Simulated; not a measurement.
# ZrInAu2, HSE06 with spin-orbit coupling: a self-consistent calculation at fixed positions

Program: an electronic-structure code (development build), plane waves with its own PAW datasets. The cell is strained, with displaced atoms. It was generated, and needn't be a real material.

## Input

Lengths are in Å, energies in eV and positions fractional. Keys for the starting density, mixing and convergence are left out.

```yaml
crystal:
  lattice:
    - [-0.115151, 3.402233, 3.237021]
    - [3.331537, -0.122426, 3.244296]
    - [3.360138, 3.438109, -0.151027]
  atoms:
    - { symbol: Zr, position: [0.509651, 0.488802, 0.496249] }
    - { symbol: In, position: [0.006805, 0.980817, 0.007041] }
    - { symbol: Au, position: [0.254257, 0.247744, 0.253855] }
    - { symbol: Au, position: [0.750427, 0.746548, 0.743925] }
kpoints:
  mp_grid: { grid: [3, 3, 3], shift: [0, 0, 0] }
magnetization:
  noncollinear: true
  spin_orbit: true
scf:
  occupations: { method: fermi_dirac }
hamiltonian:
  pseudopotentials: { kind: paw_fr }
  xc: hse06
basis:
  ecutwfc: 420
```

## Result

The hybrid ran on the mesh above. Its free energy and density were then corrected to a 5×5×5 mesh, by adding the change that a PBE run showed between the two meshes.

- Free energy: -36118.2321 eV per cell, -9029.5580 eV per atom (its zero depends on the PAW datasets)
- Valence electrons: 63
- k-points at the start of the run: 14
- Spin: spinor wavefunctions, with every site's spin moment under 0.01 μB

Electrons near each atom are the smooth valence density's integral over a sphere (radii in Å: Zr 1.40, In 1.40, Au 1.40). The spheres may overlap, only waves up to 11 Å⁻¹ are summed, and the values aren't ionic charges.

| Atom | Electrons |
|---|---|
| Zr 1 | 9.86 |
| In 2 | 11.50 |
| Au 3 | 17.97 |
| Au 4 | 17.97 |

Long-wave Fourier components of the smooth valence density, as its integral over the cell times exp(-iG·r), in electrons:

| h k l | d, Å | Re | Im |
|---|---|---|---|
| 0 0 1 | 4.009 | 0.70 | -0.60 |
| 0 1 0 | 3.957 | 1.47 | 0.57 |
| 1 0 0 | 3.950 | 1.29 | 0.08 |
| 1 1 1 | 3.774 | 2.98 | 0.07 |
| 1 0 1 | 3.478 | -11.0 | -0.79 |
| 0 1 1 | 3.400 | -11.0 | 0.63 |
| 1 1 0 | 3.311 | -10.8 | 0.62 |
| 1 -1 0 | 2.464 | 29.6 | -2.20 |
| 0 1 -1 | 2.457 | 29.5 | 1.42 |
| 1 0 -1 | 2.426 | 29.1 | -0.76 |
| 1 1 2 | 2.399 | 28.6 | 0.49 |
| 2 1 1 | 2.343 | 27.7 | -0.25 |
| 1 2 1 | 2.322 | 27.3 | 1.79 |
| 1 -1 1 | 2.118 | 0.92 | -0.67 |

This state isn't known to be the ground state.
